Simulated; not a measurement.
# Cr4O4Br4, PBE +U: a self-consistent calculation at fixed positions

Program: an electronic-structure code (development build), plane waves with its own PAW datasets. The cell matches entry 1534386 of the Crystallography Open Database, at 1.022 times its volume per atom.

## Input

Lengths are in Å, energies in eV and positions fractional. Keys for the starting density, mixing and convergence are left out.

```yaml
crystal:
  lattice:
    - [3.89167806, 0.0, 8.42206279]
    - [0.0, 3.25599365, 0.0]
    - [3.89167806, 0.0, -8.42206279]
  atoms:
    - { symbol: Cr, position: [0.176, 0.25, 0.074], spin: 3.0 }
    - { symbol: Cr, position: [0.676, 0.25, 0.574], spin: 3.0 }
    - { symbol: Cr, position: [0.324, 0.75, 0.426], spin: 3.0 }
    - { symbol: Cr, position: [0.824, 0.75, 0.926], spin: 3.0 }
    - { symbol: O, position: [0.1075, 0.75, 0.1425] }
    - { symbol: O, position: [0.6075, 0.75, 0.6425] }
    - { symbol: O, position: [0.3925, 0.25, 0.3575] }
    - { symbol: O, position: [0.8925, 0.25, 0.8575] }
    - { symbol: Br, position: [0.285, 0.75, 0.965] }
    - { symbol: Br, position: [0.785, 0.75, 0.465] }
    - { symbol: Br, position: [0.215, 0.25, 0.535] }
    - { symbol: Br, position: [0.715, 0.25, 0.035] }
kpoints:
  mp_grid: { grid: [3, 6, 3], shift: [0.5, 0.5, 0.5] }
magnetization:
  spin_polarized: true
scf:
  occupations: { method: fermi_dirac, width: 0.0996 }
hamiltonian:
  pseudopotentials: { kind: paw }
  xc: pbe
  hubbard:
    projectors: all-electron-ortho-atomic
    sites: [{ species: Cr, l: d, u: 5.87, j: 0.7 }]
basis:
  ecutwfc: 420
```

## Result

- Free energy: -26909.4301 eV per cell, -2242.4525 eV per atom (its zero depends on the PAW datasets)
- Energy extrapolated to zero smearing: -26909.4301 eV per cell
- Valence electrons: 108
- k-points at the start of the run: 12
- Spin: collinear
- Total spin moment of the cell: about 12.0 μB

Electrons near each atom are the smooth valence density's integral over a sphere (radii in Å: Cr 1.40, O 0.95, Br 1.40). The spheres may overlap, only waves up to 11 Å⁻¹ are summed, and the values aren't ionic charges. The spin moments are the program's own, from other spheres that don't overlap.

| Atom | Electrons | Spin moment, μB |
|---|---|---|
| Cr 1 | 13.69 | 2.48 |
| Cr 2 | 13.69 | 2.48 |
| Cr 3 | 13.69 | 2.48 |
| Cr 4 | 13.69 | 2.48 |
| O 5 | 5.78 | -0.04 |
| O 6 | 5.78 | -0.04 |
| O 7 | 5.78 | -0.04 |
| O 8 | 5.78 | -0.04 |
| Br 9 | 6.19 | -0.04 |
| Br 10 | 6.19 | -0.04 |
| Br 11 | 6.19 | -0.04 |
| Br 12 | 6.19 | -0.04 |

Long-wave Fourier components of the smooth valence density, as its integral over the cell times exp(-iG·r), in electrons:

| h k l | d, Å | Re | Im |
|---|---|---|---|
| 1 0 -1 | 8.422 | 53.8 | 0.00 |
| 2 0 -2 | 4.211 | 19.7 | 0.00 |
| 2 0 0 | 3.533 | -33.3 | 0.00 |
| 0 0 2 | 3.533 | 33.3 | 0.00 |
| 1 1 -1 | 3.037 | -15.5 | 0.00 |
| 1 -1 -1 | 3.037 | 15.5 | 0.00 |
| 3 0 -1 | 2.858 | -19.2 | 0.00 |
| 1 0 -3 | 2.858 | 19.2 | 0.00 |
| 3 0 -3 | 2.807 | 11.1 | 0.00 |
| 2 1 -2 | 2.576 | -45.0 | 0.00 |
| 2 -1 -2 | 2.576 | 45.0 | 0.00 |
| 1 1 1 | 2.497 | -9.34 | 0.00 |
| 1 -1 1 | 2.497 | 9.34 | 0.00 |
| 2 1 0 | 2.394 | -13.2 | 0.00 |

This state isn't known to be the ground state.
